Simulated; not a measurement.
# Mg7Br, a composed functional: a self-consistent calculation at fixed positions

Program: an electronic-structure code (development build), plane waves with its own PAW datasets. The cell is a crystal's, with a point defect. It was generated, and needn't be a real material.

## Input

Lengths are in Å, energies in eV and positions fractional. Keys for the starting density, mixing and convergence are left out.

```yaml
crystal:
  lattice:
    - [-1.499514, 1.517955, 4.429676]
    - [3.162863, -3.160162, 3.049147]
    - [4.48965, 1.407354, -1.442655]
  atoms:
    - { symbol: Mg, position: [0.011998, 0.98467, 0.992442] }
    - { symbol: Mg, position: [0.003238, 0.509644, 0.009034] }
    - { symbol: Mg, position: [0.480772, 0.488125, 0.50984] }
    - { symbol: Mg, position: [0.49282, 0.264889, 0.004464] }
    - { symbol: Mg, position: [0.475666, 0.003054, 0.485875] }
    - { symbol: Br, position: [0.50732, 0.708326, 0.013887] }
    - { symbol: Mg, position: [0.984031, 0.755048, 0.460161] }
    - { symbol: Mg, position: [0.997537, 0.267884, 0.52517] }
kpoints:
  mp_grid: { grid: [4, 4, 4], shift: [0.5, 0.5, 0.5] }
magnetization:
  spin_polarized: false
scf:
  occupations: { method: fermi_dirac }
  lower_state_search: "off"
hamiltonian:
  pseudopotentials: { kind: paw }
  xc: { exchange: slater, correlation: none }
basis:
  ecutwfc: 420
```

## Result

- Free energy: -15737.8573 eV per cell, -1967.2322 eV per atom (its zero depends on the PAW datasets)
- Energy extrapolated to zero smearing: -15737.8121 eV per cell
- Valence electrons: 77
- k-points at the start of the run: 32
- Spin: not polarised

Electrons near each atom are the smooth valence density's integral over a sphere (radii in Å: Mg 1.40, Br 1.40). The spheres may overlap, only waves up to 11 Å⁻¹ are summed, and the values aren't ionic charges.

| Atom | Electrons |
|---|---|
| Mg 1 | 9.56 |
| Mg 2 | 9.60 |
| Mg 3 | 9.63 |
| Mg 4 | 9.63 |
| Mg 5 | 9.49 |
| Br 6 | 6.49 |
| Mg 7 | 9.59 |
| Mg 8 | 9.57 |

Long-wave Fourier components of the smooth valence density, as its integral over the cell times exp(-iG·r), in electrons:

| h k l | d, Å | Re | Im |
|---|---|---|---|
| 0 1 0 | 5.096 | -2.80 | -3.25 |
| 1 0 0 | 4.211 | 4.04 | -2.27 |
| 1 0 -1 | 4.192 | 3.97 | 0.34 |
| 0 0 1 | 4.176 | -3.57 | -1.64 |
| 0 1 1 | 3.858 | 2.21 | -2.51 |
| 1 1 0 | 3.801 | -0.17 | 5.45 |
| 1 -1 -1 | 3.290 | 4.81 | -6.51 |
| 1 1 -1 | 3.188 | -0.47 | 2.98 |
| 1 -1 0 | 2.880 | 1.77 | -6.82 |
| 0 1 -1 | 2.834 | -3.60 | -2.26 |
| 0 2 0 | 2.548 | 4.79 | 3.27 |
| 0 2 1 | 2.548 | 3.98 | -1.15 |
| 1 1 1 | 2.542 | 4.43 | 6.45 |
| 1 2 0 | 2.507 | -4.48 | -1.59 |

This state isn't known to be the ground state.
